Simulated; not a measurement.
# C4H4, a composed functional: a self-consistent calculation at fixed positions

Program: an electronic-structure code (development build), plane waves with its own PAW datasets. The cell matches entry 2100843 of the Crystallography Open Database, at 1.000 times its volume per atom.

## Input

Lengths are in Å, energies in eV and positions fractional. Keys for the starting density, mixing and convergence are left out.

```yaml
crystal:
  lattice:
    - [-6.198358, 0.0, 0.0]
    - [0.0, -3.011674, 2.789161]
    - [0.0, 3.011674, 2.789161]
  atoms:
    - { symbol: C, position: [0.9379, 0.9244, 0.0756] }
    - { symbol: C, position: [0.0621, 0.0756, 0.9244] }
    - { symbol: C, position: [0.4379, 0.5756, 0.4244] }
    - { symbol: C, position: [0.5621, 0.4244, 0.5756] }
    - { symbol: H, position: [0.8291, 0.7865, 0.2135] }
    - { symbol: H, position: [0.1709, 0.2135, 0.7865] }
    - { symbol: H, position: [0.3291, 0.7135, 0.2865] }
    - { symbol: H, position: [0.6709, 0.2865, 0.7135] }
kpoints:
  mp_grid: { grid: [2, 3, 3], shift: [0, 0, 0] }
magnetization:
  spin_polarized: false
scf:
  occupations: { method: fermi_dirac }
hamiltonian:
  pseudopotentials: { kind: paw }
  xc:
    exchange: pbe
    correlation: pbe
    exx: { coeff: 0.345, omega: 0.131 }
basis:
  ecutwfc: 420
```

## Result

The hybrid ran on the mesh above. Its free energy and density were then corrected to a 3×5×5 mesh, by adding the change that a PBE run showed between the two meshes.

- Free energy: -1062.9593 eV per cell, -132.8699 eV per atom (its zero depends on the PAW datasets)
- Valence electrons: 20
- k-points at the start of the run: 8
- Spin: not polarised

Electrons near each atom are the smooth valence density's integral over a sphere (radii in Å: C 1.06, H 0.66). The spheres may overlap, only waves up to 11 Å⁻¹ are summed, and the values aren't ionic charges.

| Atom | Electrons |
|---|---|
| C 1 | 4.55 |
| C 2 | 4.55 |
| C 3 | 4.55 |
| C 4 | 4.55 |
| H 5 | 0.85 |
| H 6 | 0.85 |
| H 7 | 0.85 |
| H 8 | 0.85 |

Long-wave Fourier components of the smooth valence density, as the integral over the cell of the density times exp(-iG·r), in electrons:

| h k l | d, Å | Re | Im |
|---|---|---|---|
| 1 0 1 | 3.415 | 9.08 | 0.00 |
| 1 0 -1 | 3.415 | 9.08 | 0.00 |
| 1 1 0 | 3.415 | 9.08 | 0.00 |
| 1 -1 0 | 3.415 | 9.08 | 0.00 |
| 2 0 0 | 3.099 | 5.78 | 0.00 |
| 0 1 -1 | 3.012 | 3.59 | 0.00 |
| 0 1 1 | 2.789 | 10.7 | 0.00 |
| 1 1 -1 | 2.709 | -3.34 | 0.00 |
| 1 -1 1 | 2.709 | 3.34 | 0.00 |
| 2 0 1 | 2.471 | 3.92 | 0.00 |
| 2 0 -1 | 2.471 | -3.92 | 0.00 |
| 2 1 0 | 2.471 | -3.92 | 0.00 |
| 2 -1 0 | 2.471 | 3.92 | 0.00 |
| 2 1 -1 | 2.160 | 3.48 | 0.00 |

This state isn't known to be the ground state.
